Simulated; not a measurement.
# Se2N2Y4, PBE: a self-consistent calculation at fixed positions

Program: an electronic-structure code (development build), plane waves with its own PAW datasets. The cell is a known structure type with other elements put in, at an estimated volume. It was generated, and needn't be a real material.

## Input

Lengths are in Å, energies in eV and positions fractional. Keys for the starting density, mixing and convergence are left out.

```yaml
crystal:
  lattice:
    - [1.783346, 3.088842, 0.0]
    - [-1.783346, 3.088842, 0.0]
    - [0.0, 0.0, 20.405839]
  atoms:
    - { symbol: Se, position: [0.3333, 0.3334, 0.75] }
    - { symbol: Se, position: [0.6666, 0.6667, 0.25] }
    - { symbol: "N", position: [0.0, 0.0, 0.0] }
    - { symbol: "N", position: [0.0, 0.0, 0.5] }
    - { symbol: "Y", position: [0.3333, 0.3334, 0.0826] }
    - { symbol: "Y", position: [0.6666, 0.6667, 0.5826] }
    - { symbol: "Y", position: [0.3333, 0.3334, 0.4174] }
    - { symbol: "Y", position: [0.6667, 0.6667, 0.9174] }
kpoints:
  mp_grid: { grid: [6, 6, 1], shift: [0.0, 0.0, 0.5] }
magnetization:
  spin_polarized: false
scf:
  occupations: { method: fermi_dirac, width: 0.0179 }
  lower_state_search: "off"
hamiltonian:
  pseudopotentials: { kind: paw }
  xc: pbe
basis:
  ecutwfc: 420
```

## Result

- Free energy: -27103.5772 eV per cell, -3387.9471 eV per atom (its zero depends on the PAW datasets)
- Energy extrapolated to zero smearing: -27103.5748 eV per cell
- Valence electrons: 86
- k-points at the start of the run: 20
- Spin: not polarised

Electrons near each atom are the smooth valence density's integral over a sphere (radii in Å: Se 1.40, N 1.02, Y 1.40). The spheres may overlap, only waves up to 11 Å⁻¹ are summed, and the values aren't ionic charges.

| Atom | Electrons |
|---|---|
| Se 1 | 14.58 |
| Se 2 | 14.58 |
| N 3 | 4.56 |
| N 4 | 4.56 |
| Y 5 | 8.74 |
| Y 6 | 8.74 |
| Y 7 | 8.74 |
| Y 8 | 8.74 |

Long-wave Fourier components of the smooth valence density, as its integral over the cell times exp(-iG·r), in electrons:

| h k l | d, Å | Re | Im |
|---|---|---|---|
| 0 0 2 | 10.203 | -0.56 | 0.00 |
| 0 0 4 | 5.101 | 21.6 | 0.00 |
| 0 0 6 | 3.401 | -39.8 | 0.00 |
| 0 1 0 | 3.089 | -14.6 | 0.01 |
| 1 0 0 | 3.089 | -14.6 | -0.01 |
| 1 1 0 | 3.089 | -14.6 | 0.00 |
| 0 1 1 | 3.054 | 9.94 | 0.00 |
| 0 1 -1 | 3.054 | -9.94 | 0.00 |
| 1 0 1 | 3.054 | 9.95 | 0.01 |
| 1 0 -1 | 3.054 | -9.94 | 0.00 |
| 1 1 1 | 3.054 | -9.95 | 0.00 |
| 1 1 -1 | 3.054 | 9.94 | 0.00 |
| 0 1 2 | 2.956 | 12.3 | 0.00 |
| 0 1 -2 | 2.956 | 12.3 | 0.00 |

This state isn't known to be the ground state.
